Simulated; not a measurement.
# Sb4Mn4Se4, r2SCAN with spin-orbit coupling: a self-consistent calculation at fixed positions

Program: an electronic-structure code (development build), plane waves with its own PAW datasets. The cell is a known structure type with other elements put in, at an estimated volume. It was generated, and needn't be a real material.

## Input

Lengths are in Å, energies in eV and positions fractional. Keys for the starting density, mixing and convergence are left out.

```yaml
crystal:
  lattice:
    - [6.995157, 0.0, 0.0]
    - [0.0, 4.096158, 0.0]
    - [0.0, 0.0, 7.883636]
  atoms:
    - { symbol: Sb, position: [0.1394, 0.25, 0.4463] }
    - { symbol: Sb, position: [0.3606, 0.75, 0.9463] }
    - { symbol: Sb, position: [0.6394, 0.25, 0.0537] }
    - { symbol: Sb, position: [0.8606, 0.75, 0.5537] }
    - { symbol: Mn, position: [0.0288, 0.25, 0.835] }
    - { symbol: Mn, position: [0.4712, 0.75, 0.335] }
    - { symbol: Mn, position: [0.5288, 0.25, 0.665] }
    - { symbol: Mn, position: [0.9712, 0.75, 0.165] }
    - { symbol: Se, position: [0.7642, 0.25, 0.3723] }
    - { symbol: Se, position: [0.7358, 0.75, 0.8723] }
    - { symbol: Se, position: [0.2642, 0.25, 0.1277] }
    - { symbol: Se, position: [0.2358, 0.75, 0.6277] }
kpoints:
  mp_grid: { grid: [3, 5, 3], shift: [0.0, 0.5, 0.5] }
magnetization:
  noncollinear: true
  spin_orbit: true
scf:
  occupations: { method: fermi_dirac, width: 0.0617 }
hamiltonian:
  pseudopotentials: { kind: paw_fr }
  xc: r2scan
basis:
  ecutwfc: 500
```

## Result

- Free energy: -63442.1762 eV per cell, -5286.8480 eV per atom (its zero depends on the PAW datasets)
- Energy extrapolated to zero smearing: -63442.0356 eV per cell
- Valence electrons: 184
- k-points at the start of the run: 12
- Spin: spinor wavefunctions, with every site's spin moment under 0.01 μB

Electrons near each atom are the smooth valence density's integral over a sphere (radii in Å: Sb 1.40, Mn 1.40, Se 1.40). The spheres may overlap, only waves up to 11 Å⁻¹ are summed, and the values aren't ionic charges.

| Atom | Electrons |
|---|---|
| Sb 1 | 13.30 |
| Sb 2 | 13.30 |
| Sb 3 | 13.30 |
| Sb 4 | 13.30 |
| Mn 5 | 14.01 |
| Mn 6 | 14.01 |
| Mn 7 | 14.01 |
| Mn 8 | 14.01 |
| Se 9 | 15.28 |
| Se 10 | 15.28 |
| Se 11 | 15.28 |
| Se 12 | 15.28 |

Long-wave Fourier components of the smooth valence density, as its integral over the cell times exp(-iG·r), in electrons:

| h k l | d, Å | Re | Im |
|---|---|---|---|
| 1 0 1 | 5.232 | -6.72 | 0.00 |
| 1 0 -1 | 5.232 | -6.72 | 0.00 |
| 0 0 2 | 3.942 | 8.74 | 0.00 |
| 0 1 1 | 3.635 | -8.55 | 0.00 |
| 0 1 -1 | 3.635 | 8.55 | 0.00 |
| 2 0 0 | 3.498 | -11.3 | 0.00 |
| 1 0 2 | 3.434 | -20.9 | 0.00 |
| 1 0 -2 | 3.434 | 20.9 | 0.00 |
| 1 1 1 | 3.225 | -8.27 | 0.00 |
| 1 1 -1 | 3.225 | -8.27 | 0.00 |
| 1 -1 1 | 3.225 | 8.27 | 0.00 |
| 1 -1 -1 | 3.225 | 8.27 | 0.00 |
| 2 0 1 | 3.197 | 6.71 | 0.00 |
| 2 0 -1 | 3.197 | -6.71 | 0.00 |

A later search on this cell and these settings reached a state 957 meV per atom lower, so the state above isn't the ground state.
